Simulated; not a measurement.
# Cl4OsAl2Cr2Na2, PBEsol +U: a self-consistent calculation at fixed positions

Program: an electronic-structure code (development build), plane waves with its own PAW datasets. The cell is a stack of two films. It was generated, and needn't be a real material.

## Input

Lengths are in Å, energies in eV and positions fractional. Keys for the starting density, mixing and convergence are left out.

```yaml
crystal:
  lattice:
    - [3.880468, -0.011181, -0.002787]
    - [0.019064, -6.581245, 0.045743]
    - [-0.007605, -0.073201, 10.608782]
  atoms:
    - { symbol: Cl, position: [0.786365, 0.696607, 0.312667] }
    - { symbol: Cl, position: [0.779715, 0.084182, 0.159024] }
    - { symbol: Os, position: [0.352518, 0.895564, 0.212584], spin: 2.0 }
    - { symbol: Cl, position: [0.264023, 0.170359, 0.357556] }
    - { symbol: Cl, position: [0.30039, 0.622776, 0.105831] }
    - { symbol: Al, position: [0.013103, 0.423013, 0.612531] }
    - { symbol: Al, position: [0.515353, 0.45653, 0.855313] }
    - { symbol: Cr, position: [0.521837, 0.631591, 0.602934], spin: 3.0 }
    - { symbol: Cr, position: [0.009382, 0.209201, 0.855097], spin: 3.0 }
    - { symbol: Na, position: [0.49883, 0.051237, 0.630119] }
    - { symbol: Na, position: [0.038683, 0.795671, 0.855232] }
kpoints:
  mp_grid: { grid: [5, 3, 2], shift: [0.0, 0.5, 0.5] }
magnetization:
  spin_polarized: true
scf:
  occupations: { method: fermi_dirac }
  lower_state_search: "off"
hamiltonian:
  pseudopotentials: { kind: paw }
  xc: pbesol
  hubbard:
    projectors: all-electron-ortho-atomic
    sites:
      - { species: Cr, l: d, u_eff: 3.57 }
      - { species: Os, l: d, u_eff: 3.19 }
basis:
  ecutwfc: 420
```

## Result

- Free energy: -26183.6489 eV per cell, -2380.3317 eV per atom (its zero depends on the PAW datasets)
- Energy extrapolated to zero smearing: -26183.5901 eV per cell
- Valence electrons: 96
- k-points at the start of the run: 15
- Spin: collinear
- Total spin moment of the cell: about 10.3 μB

Electrons near each atom are the smooth valence density's integral over a sphere (radii in Å: Cl 1.28, Os 1.40, Al 1.40, Cr 1.40, Na 1.40). The spheres may overlap, only waves up to 11 Å⁻¹ are summed, and the values aren't ionic charges. The spin moments are the program's own, from other spheres that don't overlap.

| Atom | Electrons | Spin moment, μB |
|---|---|---|
| Cl 1 | 6.20 | -0.02 |
| Cl 2 | 6.38 | 0.04 |
| Os 3 | 15.07 | 0.46 |
| Cl 4 | 6.20 | 0.03 |
| Cl 5 | 6.38 | 0.05 |
| Al 6 | 2.04 | -0.02 |
| Al 7 | 1.93 | -0.04 |
| Cr 8 | 13.11 | 3.70 |
| Cr 9 | 13.02 | 3.90 |
| Na 10 | 8.29 | 0.04 |
| Na 11 | 8.32 | 0.03 |

Long-wave Fourier components of the smooth valence density, as its integral over the cell times exp(-iG·r), in electrons:

| h k l | d, Å | Re | Im |
|---|---|---|---|
| 0 0 1 | 10.608 | 2.14 | -0.13 |
| 0 1 0 | 6.581 | 13.5 | 10.8 |
| 0 1 1 | 5.627 | 15.4 | -13.2 |
| 0 1 -1 | 5.558 | -3.92 | 6.96 |
| 0 0 2 | 5.304 | -20.3 | -7.10 |
| 0 1 2 | 4.158 | 0.57 | -1.79 |
| 0 1 -2 | 4.102 | -27.6 | -5.01 |
| 1 0 0 | 3.880 | -6.85 | -9.78 |
| 1 0 -1 | 3.646 | 25.9 | -12.3 |
| 1 0 1 | 3.643 | 14.6 | 3.70 |
| 0 0 3 | 3.536 | -11.9 | 24.9 |
| 1 1 0 | 3.351 | 3.23 | -17.2 |
| 1 -1 0 | 3.334 | -1.47 | 6.93 |
| 0 2 0 | 3.290 | -9.40 | -17.8 |

This state isn't known to be the ground state.
